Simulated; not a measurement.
# Mn2Se2, r2SCAN: a self-consistent calculation at fixed positions

Program: an electronic-structure code (development build), plane waves with its own PAW datasets. The cell is a known structure type with other elements put in, at an estimated volume. It was generated, and needn't be a real material.

## Input

Lengths are in Å, energies in eV and positions fractional. Keys for the starting density, mixing and convergence are left out.

```yaml
crystal:
  lattice:
    - [5.32347064, 2.66173532, 2.66173532]
    - [2.66173532, 5.32347064, 2.66173532]
    - [2.66173532, 2.66173532, 5.32347064]
  atoms:
    - { symbol: Mn, position: [0.0, 0.0, 0.0], spin: 4.5 }
    - { symbol: Mn, position: [0.5, 0.5, 0.5], spin: 4.5 }
    - { symbol: Se, position: [0.25, 0.25, 0.25] }
    - { symbol: Se, position: [0.75, 0.75, 0.75] }
kpoints:
  mp_grid: { grid: [6, 6, 6], shift: [0.5, 0.5, 0.5] }
magnetization:
  spin_polarized: true
scf:
  occupations: { method: fermi_dirac, width: 0.0946 }
hamiltonian:
  pseudopotentials: { kind: paw }
  xc: r2scan
basis:
  ecutwfc: 500
```

## Result

- Free energy: -18767.7945 eV per cell, -4691.9486 eV per atom (its zero depends on the PAW datasets)
- Energy extrapolated to zero smearing: -18767.7945 eV per cell
- Valence electrons: 62
- k-points at the start of the run: 108 (the crystal's symmetry wasn't imposed)
- Spin: collinear
- Total spin moment of the cell: about 0.0 μB

Electrons near each atom are the smooth valence density's integral over a sphere (radii in Å: Mn 1.40, Se 1.40). The spheres may overlap, only waves up to 11 Å⁻¹ are summed, and the values aren't ionic charges. The spin moments are the program's own, from other spheres that don't overlap.

| Atom | Electrons | Spin moment, μB |
|---|---|---|
| Mn 1 | 13.98 | -4.30 |
| Mn 2 | 13.98 | 4.30 |
| Se 3 | 15.31 | 0.00 |
| Se 4 | 15.31 | 0.00 |

Long-wave Fourier components of the smooth valence density, as its integral over the cell times exp(-iG·r), in electrons:

| h k l | d, Å | Re | Im |
|---|---|---|---|
| 0 1 1 | 3.074 | -1.31 | 0.00 |
| 1 0 1 | 3.074 | -1.31 | 0.00 |
| 1 1 0 | 3.074 | -1.31 | 0.00 |
| 2 2 2 | 3.074 | -1.30 | 0.00 |
| 1 1 2 | 2.662 | 39.2 | 0.00 |
| 2 1 1 | 2.662 | 39.2 | 0.00 |
| 1 2 1 | 2.662 | 39.2 | 0.00 |
| 0 1 -1 | 1.882 | 28.8 | 0.00 |
| 1 0 -1 | 1.882 | 28.8 | 0.00 |
| 1 -1 0 | 1.882 | 28.8 | 0.00 |
| 2 3 3 | 1.882 | 28.8 | 0.00 |
| 3 2 3 | 1.882 | 28.8 | 0.00 |
| 3 3 2 | 1.882 | 28.8 | 0.00 |
| 3 2 1 | 1.605 | -0.33 | 0.00 |

This state isn't known to be the ground state.
